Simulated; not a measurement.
# Cu2FeSiS4, PBE: a self-consistent calculation at fixed positions

Program: an electronic-structure code (development build), plane waves with its own PAW datasets. The cell is a known structure type with other elements put in, at an estimated volume. It was generated, and needn't be a real material.

## Input

Lengths are in Å, energies in eV and positions fractional. Keys for the starting density, mixing and convergence are left out.

```yaml
crystal:
  lattice:
    - [0.0, 5.359467, 0.0]
    - [5.359467, 0.0, 0.0]
    - [2.679733, 2.679733, -5.289014]
  atoms:
    - { symbol: Cu, position: [0.75, 0.25, 0.5] }
    - { symbol: Cu, position: [0.25, 0.75, 0.5] }
    - { symbol: Fe, position: [0.0, 0.0, 0.0] }
    - { symbol: Si, position: [0.5, 0.5, 0.0] }
    - { symbol: S, position: [0.1345, 0.1345, 0.249] }
    - { symbol: S, position: [0.8655, 0.3835, 0.751] }
    - { symbol: S, position: [0.6165, 0.6165, 0.249] }
    - { symbol: S, position: [0.3835, 0.8655, 0.751] }
kpoints:
  mp_grid: { grid: [4, 4, 4], shift: [0.0, 0.0, 0.5] }
magnetization:
  spin_polarized: false
scf:
  occupations: { method: fermi_dirac }
  lower_state_search: "off"
hamiltonian:
  pseudopotentials: { kind: paw }
  xc: pbe
basis:
  ecutwfc: 420
```

## Result

- Free energy: -21976.7890 eV per cell, -2747.0986 eV per atom (its zero depends on the PAW datasets)
- Energy extrapolated to zero smearing: -21976.6382 eV per cell
- Valence electrons: 82
- k-points at the start of the run: 11
- Spin: not polarised

Electrons near each atom are the smooth valence density's integral over a sphere (radii in Å: Cu 1.40, Fe 1.40, Si 1.40, S 1.32). The spheres may overlap, only waves up to 11 Å⁻¹ are summed, and the values aren't ionic charges.

| Atom | Electrons |
|---|---|
| Cu 1 | 18.70 |
| Cu 2 | 18.70 |
| Fe 3 | 15.54 |
| Si 4 | 3.58 |
| S 5 | 5.44 |
| S 6 | 5.44 |
| S 7 | 5.44 |
| S 8 | 5.44 |

Long-wave Fourier components of the smooth valence density, as the integral over the cell of the density times exp(-iG·r), in electrons:

| h k l | d, Å | Re | Im |
|---|---|---|---|
| 0 0 1 | 5.289 | -17.7 | 0.00 |
| 0 1 0 | 4.781 | 10.8 | 0.00 |
| 0 1 1 | 4.781 | 10.8 | 0.00 |
| 1 0 1 | 4.781 | 10.8 | 0.00 |
| 1 0 0 | 4.781 | 10.8 | 0.00 |
| 1 1 1 | 3.790 | -17.4 | 0.00 |
| 1 -1 0 | 3.790 | -17.4 | 0.00 |
| 1 1 0 | 3.081 | 42.0 | -10.9 |
| 1 1 2 | 3.081 | 42.0 | 10.9 |
| 1 -1 1 | 3.081 | 42.0 | -10.9 |
| 1 -1 -1 | 3.081 | 42.0 | 10.9 |
| 1 0 2 | 2.946 | 10.8 | 0.00 |
| 0 1 2 | 2.946 | 10.8 | 0.00 |
| 0 1 -1 | 2.946 | 10.8 | 0.00 |

This state isn't known to be the ground state. Spin polarisation was switched off, and a magnetic state may lie much lower.
